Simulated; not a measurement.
# F12Tb4, r2SCAN +U: a self-consistent calculation at fixed positions

Program: an electronic-structure code (development build), plane waves with its own PAW datasets. The cell is strained, with displaced atoms. It was generated, and needn't be a real material.

## Input

Lengths are in Å, energies in eV and positions fractional. Keys for the starting density, mixing and convergence are left out.

```yaml
crystal:
  lattice:
    - [6.609897, 0.01273, -0.016063]
    - [0.013582, 7.044235, 0.018103]
    - [-0.010812, 0.011421, 4.455146]
  atoms:
    - { symbol: F, position: [0.553444, 0.252894, 0.548428] }
    - { symbol: F, position: [0.999023, 0.728108, 0.10877] }
    - { symbol: F, position: [0.050904, 0.217733, 0.884194] }
    - { symbol: F, position: [0.493938, 0.752344, 0.470428] }
    - { symbol: Tb, position: [0.377032, 0.255843, 0.023813] }
    - { symbol: Tb, position: [0.145202, 0.725275, 0.599946] }
    - { symbol: Tb, position: [0.885827, 0.264512, 0.413234] }
    - { symbol: Tb, position: [0.688189, 0.756627, 0.923119] }
    - { symbol: F, position: [0.200163, 0.06621, 0.349375] }
    - { symbol: F, position: [0.339391, 0.937069, 0.836975] }
    - { symbol: F, position: [0.700134, 0.427937, 0.144873] }
    - { symbol: F, position: [0.860032, 0.573143, 0.568029] }
    - { symbol: F, position: [0.839072, 0.925292, 0.540341] }
    - { symbol: F, position: [0.660796, 0.045129, 0.12154] }
    - { symbol: F, position: [0.338298, 0.55706, 0.877034] }
    - { symbol: F, position: [0.177188, 0.440001, 0.342095] }
kpoints:
  mp_grid: { grid: [3, 3, 4], shift: [0.0, 0.5, 0.5] }
magnetization:
  spin_polarized: false
scf:
  occupations: { method: fermi_dirac }
hamiltonian:
  pseudopotentials: { kind: paw }
  xc: r2scan
  hubbard:
    projectors: all-electron-ortho-atomic
    sites: [{ species: Tb, l: f, u_eff: 2.77 }]
basis:
  ecutwfc: 500
```

## Result

- Free energy: -49552.9058 eV per cell, -3097.0566 eV per atom (its zero depends on the PAW datasets)
- Energy extrapolated to zero smearing: -49552.9058 eV per cell
- Valence electrons: 160
- k-points at the start of the run: 18
- Spin: not polarised

Electrons near each atom are the smooth valence density's integral over a sphere (radii in Å: F 0.96, Tb 1.40). The spheres may overlap, only waves up to 11 Å⁻¹ are summed, and the values aren't ionic charges.

| Atom | Electrons |
|---|---|
| F 1 | 6.75 |
| F 2 | 6.77 |
| F 3 | 6.75 |
| F 4 | 6.74 |
| Tb 5 | 16.58 |
| Tb 6 | 16.72 |
| Tb 7 | 16.69 |
| Tb 8 | 16.55 |
| F 9 | 6.74 |
| F 10 | 6.76 |
| F 11 | 6.80 |
| F 12 | 6.81 |
| F 13 | 6.75 |
| F 14 | 6.76 |
| F 15 | 6.80 |
| F 16 | 6.78 |

Eigenvalues of the Hubbard occupation matrices (for one spin):

- Tb 5 4f: 0.01 0.02 0.02 1.00 1.00 1.00 1.00
- Tb 6 4f: 0.01 0.02 0.02 1.00 1.00 1.00 1.00
- Tb 7 4f: 0.01 0.01 0.02 1.00 1.00 1.00 1.00
- Tb 8 4f: 0.01 0.02 0.02 0.99 1.00 1.00 1.00

Long-wave Fourier components of the smooth valence density, as the integral over the cell of the density times exp(-iG·r), in electrons:

| h k l | d, Å | Re | Im |
|---|---|---|---|
| 0 1 0 | 7.044 | -3.25 | 0.91 |
| 1 0 0 | 6.610 | 4.55 | 0.45 |
| 1 1 0 | 4.829 | -8.36 | 5.06 |
| 1 -1 0 | 4.811 | -1.44 | -2.33 |
| 0 0 1 | 4.455 | -2.58 | 0.63 |
| 0 1 1 | 3.774 | -22.2 | -1.79 |
| 0 1 -1 | 3.756 | 26.7 | -4.72 |
| 1 0 -1 | 3.703 | -32.6 | 2.19 |
| 1 0 1 | 3.686 | -16.9 | -6.91 |
| 0 2 0 | 3.522 | -40.4 | -1.63 |
| 2 0 0 | 3.305 | -13.2 | 2.08 |
| 1 -1 -1 | 3.280 | 27.6 | -6.62 |
| 1 1 -1 | 3.275 | -22.0 | 5.96 |
| 1 1 1 | 3.275 | -24.6 | 6.15 |

This state isn't known to be the ground state. Spin polarisation was switched off, and a magnetic state may lie much lower.
